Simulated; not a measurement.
# Ag2Mn2S4, PBE +U: a self-consistent calculation at fixed positions

Program: an electronic-structure code (development build), plane waves with its own PAW datasets. The cell is a known structure type with other elements put in, at an estimated volume. It was generated, and needn't be a real material.

## Input

Lengths are in Å, energies in eV and positions fractional. Keys for the starting density, mixing and convergence are left out.

```yaml
crystal:
  lattice:
    - [0.0, 5.44314707, 0.0]
    - [5.44314707, 0.0, 0.0]
    - [2.72157354, 2.72157354, -5.42998295]
  atoms:
    - { symbol: Ag, position: [0.0, 0.0, 0.0] }
    - { symbol: Ag, position: [0.75, 0.25, 0.5] }
    - { symbol: Mn, position: [0.5, 0.5, 0.0], spin: 0.54 }
    - { symbol: Mn, position: [0.25, 0.75, 0.5], spin: 0.54 }
    - { symbol: S, position: [0.375, 0.4107, 0.75] }
    - { symbol: S, position: [0.5893, 0.125, 0.25] }
    - { symbol: S, position: [0.875, 0.8393, 0.75] }
    - { symbol: S, position: [0.1607, 0.625, 0.25] }
kpoints:
  mp_grid: { grid: [4, 4, 4], shift: [0.0, 0.0, 0.5] }
magnetization:
  spin_polarized: true
scf:
  occupations: { method: fermi_dirac }
hamiltonian:
  pseudopotentials: { kind: paw }
  xc: pbe
  hubbard:
    projectors: all-electron-ortho-atomic
    sites:
      - { species: Mn, l: d, u_eff: 1.09 }
      - { species: S, l: p, u_eff: 0.0 }
    v: [{ species: [Mn, S], l: [d, p], v: 1.36, r_cut: 2.698 }]
basis:
  ecutwfc: 420
```

## Result

- Free energy: -26590.1712 eV per cell, -3323.7714 eV per atom (its zero depends on the PAW datasets)
- Energy extrapolated to zero smearing: -26590.0888 eV per cell
- Valence electrons: 92
- k-points at the start of the run: 32 (the crystal's symmetry wasn't imposed)
- Spin: collinear
- Total spin moment of the cell: about 0.0 μB

Electrons near each atom are the smooth valence density's integral over a sphere (radii in Å: Ag 1.40, Mn 1.40, S 1.32). The spheres may overlap, only waves up to 11 Å⁻¹ are summed, and the values aren't ionic charges. The spin moments are the program's own, from other spheres that don't overlap.

| Atom | Electrons | Spin moment, μB |
|---|---|---|
| Ag 1 | 18.14 | 0.01 |
| Ag 2 | 18.14 | -0.01 |
| Mn 3 | 14.69 | -2.92 |
| Mn 4 | 14.69 | 2.92 |
| S 5 | 5.50 | 0.00 |
| S 6 | 5.50 | 0.00 |
| S 7 | 5.50 | 0.00 |
| S 8 | 5.50 | 0.00 |

Long-wave Fourier components of the smooth valence density, as its integral over the cell times exp(-iG·r), in electrons:

| h k l | d, Å | Re | Im |
|---|---|---|---|
| 0 1 1 | 4.866 | 1.88 | 1.88 |
| 1 0 1 | 4.866 | 1.88 | -1.88 |
| 0 1 0 | 4.866 | 1.88 | -1.88 |
| 1 0 0 | 4.866 | 1.88 | 1.88 |
| 1 1 2 | 3.140 | 47.3 | -11.0 |
| 1 -1 1 | 3.140 | 47.3 | 11.0 |
| 1 -1 -1 | 3.140 | 47.3 | -11.0 |
| 1 1 0 | 3.140 | 47.3 | 11.0 |
| 0 1 2 | 3.014 | 3.15 | -3.15 |
| 1 0 2 | 3.014 | 3.15 | 3.15 |
| 0 1 -1 | 3.014 | 3.15 | 3.15 |
| 1 0 -1 | 3.014 | 3.15 | -3.15 |
| 0 2 1 | 2.722 | 34.7 | 0.00 |
| 2 0 1 | 2.722 | 34.7 | 0.00 |

This state isn't known to be the ground state.
